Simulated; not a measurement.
# PbO3ZrC2B4Li4, PBE: a self-consistent calculation at fixed positions

Program: an electronic-structure code (development build), plane waves with its own PAW datasets. The cell is a stack of two films. It was generated, and needn't be a real material.

## Input

Lengths are in Å, energies in eV and positions fractional. Keys for the starting density, mixing and convergence are left out.

```yaml
crystal:
  lattice:
    - [4.097979, 0.020215, 0.053453]
    - [0.017773, 4.184613, -0.006094]
    - [0.15153, -0.017186, 11.375032]
  atoms:
    - { symbol: Pb, position: [0.999622, 0.644335, 0.265899] }
    - { symbol: O, position: [0.485713, 0.700161, 0.074087] }
    - { symbol: O, position: [0.952039, 0.19995, 0.086518] }
    - { symbol: O, position: [0.473102, 0.194338, 0.268191] }
    - { symbol: Zr, position: [0.490557, 0.160622, 0.076502] }
    - { symbol: C, position: [0.124745, 0.681409, 0.588993] }
    - { symbol: C, position: [0.600144, 0.085901, 0.911591] }
    - { symbol: B, position: [0.323161, 0.641692, 0.482401] }
    - { symbol: B, position: [0.633597, 0.859116, 0.432933] }
    - { symbol: B, position: [0.880834, 0.632861, 0.476369] }
    - { symbol: B, position: [0.654307, 0.382463, 0.422173] }
    - { symbol: Li, position: [0.095915, 0.121793, 0.739918] }
    - { symbol: Li, position: [0.566835, 0.681516, 0.759941] }
    - { symbol: Li, position: [0.59959, 0.172877, 0.59284] }
    - { symbol: Li, position: [0.099915, 0.647178, 0.915129] }
kpoints:
  mp_grid: { grid: [5, 4, 2], shift: [0.0, 0.5, 0.5] }
magnetization:
  spin_polarized: false
scf:
  occupations: { method: fermi_dirac }
  lower_state_search: "off"
hamiltonian:
  pseudopotentials: { kind: paw }
  xc: pbe
basis:
  ecutwfc: 420
```

## Result

- Free energy: -19728.2129 eV per cell, -1315.2142 eV per atom (its zero depends on the PAW datasets)
- Energy extrapolated to zero smearing: -19728.1064 eV per cell
- Valence electrons: 76
- k-points at the start of the run: 20
- Spin: not polarised

Electrons near each atom are the smooth valence density's integral over a sphere (radii in Å: Pb 1.40, O 0.95, Zr 1.40, C 1.06, B 1.15, Li 1.40). The spheres may overlap, only waves up to 11 Å⁻¹ are summed, and the values aren't ionic charges.

| Atom | Electrons |
|---|---|
| Pb 1 | 11.92 |
| O 2 | 5.68 |
| O 3 | 5.71 |
| O 4 | 5.49 |
| Zr 5 | 10.96 |
| C 6 | 3.87 |
| C 7 | 3.47 |
| B 8 | 3.63 |
| B 9 | 3.25 |
| B 10 | 3.88 |
| B 11 | 3.01 |
| Li 12 | 2.54 |
| Li 13 | 2.55 |
| Li 14 | 2.79 |
| Li 15 | 2.42 |

Long-wave Fourier components of the smooth valence density, as its integral over the cell times exp(-iG·r), in electrons:

| h k l | d, Å | Re | Im |
|---|---|---|---|
| 0 0 1 | 11.372 | 7.76 | -20.5 |
| 0 0 2 | 5.686 | 2.95 | -8.84 |
| 0 1 0 | 4.184 | -0.90 | 0.79 |
| 1 0 0 | 4.097 | -5.89 | 1.76 |
| 0 1 -1 | 3.931 | 8.99 | -13.0 |
| 0 1 1 | 3.923 | 6.43 | -5.45 |
| 1 0 1 | 3.887 | -5.80 | -0.92 |
| 1 0 -1 | 3.822 | -8.24 | 0.30 |
| 0 0 3 | 3.791 | 1.83 | -3.21 |
| 0 1 -2 | 3.375 | 8.80 | 1.46 |
| 1 0 2 | 3.366 | -11.3 | 5.58 |
| 0 1 2 | 3.365 | -2.90 | -5.42 |
| 1 0 -2 | 3.283 | -6.12 | -0.85 |
| 1 1 0 | 2.941 | -5.38 | 10.8 |

This state isn't known to be the ground state.
